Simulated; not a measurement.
# ErSb, a composed functional: a self-consistent calculation at fixed positions

Program: an electronic-structure code (development build), plane waves with its own PAW datasets. The cell is a known structure type with other elements put in, then strained and with its atoms displaced. It was generated, and needn't be a real material.

## Input

Lengths are in Å, energies in eV and positions fractional. Keys for the starting density, mixing and convergence are left out.

```yaml
crystal:
  lattice:
    - [-0.016533, 3.032199, 3.111344]
    - [3.099576, -0.050061, 3.144872]
    - [3.057042, 3.023193, -0.007527]
  atoms:
    - { symbol: Er, position: [0.982638, 0.031086, 0.005541] }
    - { symbol: Sb, position: [0.4828, 0.486357, 0.514202] }
kpoints:
  mp_grid: { grid: [5, 5, 5], shift: [0.0, 0.0, 0.0] }
magnetization:
  spin_polarized: false
scf:
  occupations: { method: fermi_dirac }
  lower_state_search: "off"
hamiltonian:
  pseudopotentials: { kind: paw }
  xc: { exchange: slater, correlation: vwn5 }
basis:
  ecutwfc: 420
```

## Result

- Free energy: -18200.9658 eV per cell, -9100.4829 eV per atom (its zero depends on the PAW datasets)
- Energy extrapolated to zero smearing: -18200.6893 eV per cell
- Valence electrons: 37
- k-points at the start of the run: 63
- Spin: not polarised

Electrons near each atom are the smooth valence density's integral over a sphere (radii in Å: Er 1.40, Sb 1.40). The spheres may overlap, only waves up to 11 Å⁻¹ are summed, and the values aren't ionic charges.

| Atom | Electrons |
|---|---|
| Er 1 | 19.99 |
| Sb 2 | 13.28 |

Long-wave Fourier components of the smooth valence density, as its integral over the cell times exp(-iG·r), in electrons:

| h k l | d, Å | Re | Im |
|---|---|---|---|
| 0 1 0 | 3.617 | 5.60 | -4.03 |
| 1 0 0 | 3.565 | 5.82 | 0.65 |
| 0 0 1 | 3.550 | 5.88 | 0.35 |
| 1 1 1 | 3.539 | 5.79 | -3.00 |
| 1 1 0 | 3.132 | 23.9 | 0.50 |
| 0 1 1 | 3.086 | 23.5 | -3.40 |
| 1 0 1 | 3.052 | 23.6 | 1.26 |
| 1 2 1 | 2.207 | 17.3 | -2.32 |
| 0 1 -1 | 2.200 | 17.6 | -0.69 |
| 1 -1 0 | 2.191 | 17.3 | 3.54 |
| 1 0 -1 | 2.189 | 17.5 | 2.89 |
| 2 1 1 | 2.171 | 17.5 | 1.22 |
| 1 1 2 | 2.150 | 17.3 | -1.63 |
| 1 2 0 | 1.896 | 4.08 | -4.19 |

This state isn't known to be the ground state.
